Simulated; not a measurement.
# YbB2Al2, a composed functional: a self-consistent calculation at fixed positions

Program: an electronic-structure code (development build), plane waves with its own PAW datasets. The cell is a known structure type with other elements put in, then strained and with its atoms displaced. It was generated, and needn't be a real material.

## Input

Lengths are in Å, energies in eV and positions fractional. Keys for the starting density, mixing and convergence are left out.

```yaml
crystal:
  lattice:
    - [1.885941, 3.261125, -0.006413]
    - [-1.896888, 3.267445, -0.023117]
    - [0.028255, -0.028839, 6.294095]
  atoms:
    - { symbol: Yb, position: [0.99067, 0.028261, 0.986285] }
    - { symbol: B, position: [0.305389, 0.351526, 0.258886] }
    - { symbol: B, position: [0.677207, 0.666559, 0.733451] }
    - { symbol: Al, position: [0.367785, 0.288453, 0.635532] }
    - { symbol: Al, position: [0.710951, 0.651666, 0.383197] }
kpoints:
  mp_grid: { grid: [6, 6, 3], shift: [0.0, 0.0, 0.0] }
magnetization:
  spin_polarized: false
scf:
  occupations: { method: gaussian, width: 0.0982 }
  lower_state_search: "off"
hamiltonian:
  pseudopotentials: { kind: paw }
  xc: { exchange: b88, correlation: pbe }
basis:
  ecutwfc: 420
```

## Result

- Free energy: -15221.9801 eV per cell, -3044.3960 eV per atom (its zero depends on the PAW datasets)
- Energy extrapolated to zero smearing: -15221.9710 eV per cell
- Valence electrons: 36
- k-points at the start of the run: 56
- Spin: not polarised

Electrons near each atom are the smooth valence density's integral over a sphere (radii in Å: Yb 1.40, B 1.15, Al 1.40). The spheres may overlap, only waves up to 11 Å⁻¹ are summed, and the values aren't ionic charges.

| Atom | Electrons |
|---|---|
| Yb 1 | 22.07 |
| B 2 | 2.67 |
| B 3 | 2.81 |
| Al 4 | 2.40 |
| Al 5 | 2.38 |

Long-wave Fourier components of the smooth valence density, as its integral over the cell times exp(-iG·r), in electrons:

| h k l | d, Å | Re | Im |
|---|---|---|---|
| 0 0 1 | 6.294 | 18.2 | 2.04 |
| 0 1 0 | 3.278 | 14.6 | -3.04 |
| 1 0 0 | 3.268 | 15.3 | 1.14 |
| 1 1 0 | 3.264 | 14.4 | -2.02 |
| 0 0 2 | 3.147 | 13.5 | 2.75 |
| 0 1 -1 | 2.922 | 17.7 | -4.51 |
| 1 1 -1 | 2.909 | 14.5 | -3.20 |
| 1 0 1 | 2.904 | 14.3 | 1.81 |
| 1 0 -1 | 2.897 | 18.4 | -0.25 |
| 0 1 1 | 2.893 | 14.6 | -1.30 |
| 1 1 1 | 2.887 | 18.3 | -0.47 |
| 0 1 -2 | 2.284 | 13.3 | -4.67 |
| 1 1 -2 | 2.276 | 13.9 | -3.90 |
| 1 0 2 | 2.270 | 13.8 | 3.16 |

This state isn't known to be the ground state.
